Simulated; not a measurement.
# Pd4Sb4Te4, a composed functional: a self-consistent calculation at fixed positions

Program: an electronic-structure code (development build), plane waves with its own PAW datasets. The cell is strained, with displaced atoms. It was generated, and needn't be a real material.

## Input

Lengths are in Å, energies in eV and positions fractional. Keys for the starting density, mixing and convergence are left out.

```yaml
crystal:
  lattice:
    - [6.323547, -0.152192, -0.076357]
    - [-0.152192, 6.909737, -0.059928]
    - [-0.076357, -0.059928, 6.561553]
  atoms:
    - { symbol: Pd, position: [0.99474, 0.994581, 0.993238] }
    - { symbol: Pd, position: [0.504752, 0.996175, 0.494952] }
    - { symbol: Pd, position: [0.503808, 0.506489, 0.009583] }
    - { symbol: Pd, position: [0.998445, 0.498148, 0.507043] }
    - { symbol: Sb, position: [0.620042, 0.624326, 0.634644] }
    - { symbol: Sb, position: [0.858853, 0.377972, 0.13869] }
    - { symbol: Sb, position: [0.125108, 0.875536, 0.384099] }
    - { symbol: Sb, position: [0.35353, 0.123679, 0.867485] }
    - { symbol: Te, position: [0.358316, 0.368888, 0.368998] }
    - { symbol: Te, position: [0.118609, 0.627824, 0.87725] }
    - { symbol: Te, position: [0.866134, 0.122856, 0.632506] }
    - { symbol: Te, position: [0.608331, 0.864129, 0.115734] }
kpoints:
  mp_grid: { grid: [3, 3, 3], shift: [0.0, 0.5, 0.5] }
magnetization:
  spin_polarized: false
scf:
  occupations: { method: fermi_dirac }
  lower_state_search: "off"
hamiltonian:
  pseudopotentials: { kind: paw }
  xc: { exchange: b88, correlation: pbe }
basis:
  ecutwfc: 420
```

## Result

- Free energy: -81991.3547 eV per cell, -6832.6129 eV per atom (its zero depends on the PAW datasets)
- Energy extrapolated to zero smearing: -81991.2799 eV per cell
- Valence electrons: 196
- k-points at the start of the run: 14
- Spin: not polarised

Electrons near each atom are the smooth valence density's integral over a sphere (radii in Å: Pd 1.40, Sb 1.40, Te 1.40). The spheres may overlap, only waves up to 11 Å⁻¹ are summed, and the values aren't ionic charges.

| Atom | Electrons |
|---|---|
| Pd 1 | 17.40 |
| Pd 2 | 17.43 |
| Pd 3 | 17.46 |
| Pd 4 | 17.42 |
| Sb 5 | 13.02 |
| Sb 6 | 13.05 |
| Sb 7 | 13.04 |
| Sb 8 | 13.05 |
| Te 9 | 14.11 |
| Te 10 | 14.12 |
| Te 11 | 14.16 |
| Te 12 | 14.14 |

Long-wave Fourier components of the smooth valence density, as its integral over the cell times exp(-iG·r), in electrons:

| h k l | d, Å | Re | Im |
|---|---|---|---|
| 0 1 0 | 6.903 | -0.09 | 2.21 |
| 0 0 1 | 6.559 | 0.32 | 1.20 |
| 1 0 0 | 6.317 | 0.00 | -0.12 |
| 0 1 -1 | 4.800 | 0.25 | 1.56 |
| 1 -1 0 | 4.772 | 0.62 | 1.76 |
| 0 1 1 | 4.711 | -1.88 | 6.76 |
| 1 0 -1 | 4.606 | -0.86 | -3.78 |
| 1 1 0 | 4.556 | -0.47 | -1.67 |
| 1 0 1 | 4.496 | -1.94 | 5.37 |
| 1 -1 -1 | 3.869 | 26.5 | -1.13 |
| 1 -1 1 | 3.849 | 25.9 | -0.59 |
| 1 1 -1 | 3.796 | 25.7 | -3.13 |
| 1 1 1 | 3.691 | 24.0 | -0.83 |
| 0 2 0 | 3.452 | 49.7 | 0.63 |

This state isn't known to be the ground state.
